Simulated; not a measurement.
# Se2CrAg, r2SCAN: a self-consistent calculation at fixed positions

Program: an electronic-structure code (development build), plane waves with its own PAW datasets. The cell matches entry 1509271 of the Crystallography Open Database, at 0.989 times its volume per atom.

## Input

Lengths are in Å, energies in eV and positions fractional. Keys for the starting density, mixing and convergence are left out.

```yaml
crystal:
  lattice:
    - [1.83843665, 1.06142197, 7.046258]
    - [-1.83843665, 1.06142197, 7.046258]
    - [0.0, -2.12284395, 7.046258]
  atoms:
    - { symbol: Se, position: [0.14, 0.14, 0.14] }
    - { symbol: Cr, position: [0.73, 0.73, 0.73] }
    - { symbol: Ag, position: [0.27, 0.27, 0.27] }
    - { symbol: Se, position: [0.0, 0.0, 0.0] }
kpoints:
  mp_grid: { grid: [6, 6, 6], shift: [0.5, 0.5, 0.5] }
magnetization:
  spin_polarized: false
scf:
  occupations: { method: fermi_dirac }
  lower_state_search: "off"
hamiltonian:
  pseudopotentials: { kind: paw }
  xc: r2scan
basis:
  ecutwfc: 500
```

## Result

- Free energy: -21942.1047 eV per cell, -5485.5262 eV per atom (its zero depends on the PAW datasets)
- Energy extrapolated to zero smearing: -21942.0437 eV per cell
- Valence electrons: 65
- k-points at the start of the run: 28
- Spin: not polarised

Electrons near each atom are the smooth valence density's integral over a sphere (radii in Å: Se 1.40, Cr 1.40, Ag 1.40). The spheres may overlap, only waves up to 11 Å⁻¹ are summed, and the values aren't ionic charges.

| Atom | Electrons |
|---|---|
| Se 1 | 14.97 |
| Cr 2 | 13.20 |
| Ag 3 | 18.15 |
| Se 4 | 15.44 |

Long-wave Fourier components of the smooth valence density, as its integral over the cell times exp(-iG·r), in electrons:

| h k l | d, Å | Re | Im |
|---|---|---|---|
| 1 1 1 | 7.046 | 12.9 | -2.81 |
| 2 2 2 | 3.523 | 0.70 | 12.7 |
| 0 0 1 | 3.149 | 15.5 | -12.0 |
| 0 1 0 | 3.149 | 15.5 | -12.0 |
| 1 0 0 | 3.149 | 15.5 | -12.0 |
| 1 1 0 | 3.049 | -12.6 | -9.94 |
| 0 1 1 | 3.049 | -12.6 | -9.94 |
| 1 0 1 | 3.049 | -12.6 | -9.94 |
| 1 2 1 | 2.727 | 18.7 | 2.28 |
| 1 1 2 | 2.727 | 18.7 | 2.28 |
| 2 1 1 | 2.727 | 18.7 | 2.28 |
| 2 2 1 | 2.543 | -4.71 | 6.88 |
| 1 2 2 | 2.543 | -4.71 | 6.88 |
| 2 1 2 | 2.543 | -4.71 | 6.88 |

This state isn't known to be the ground state.
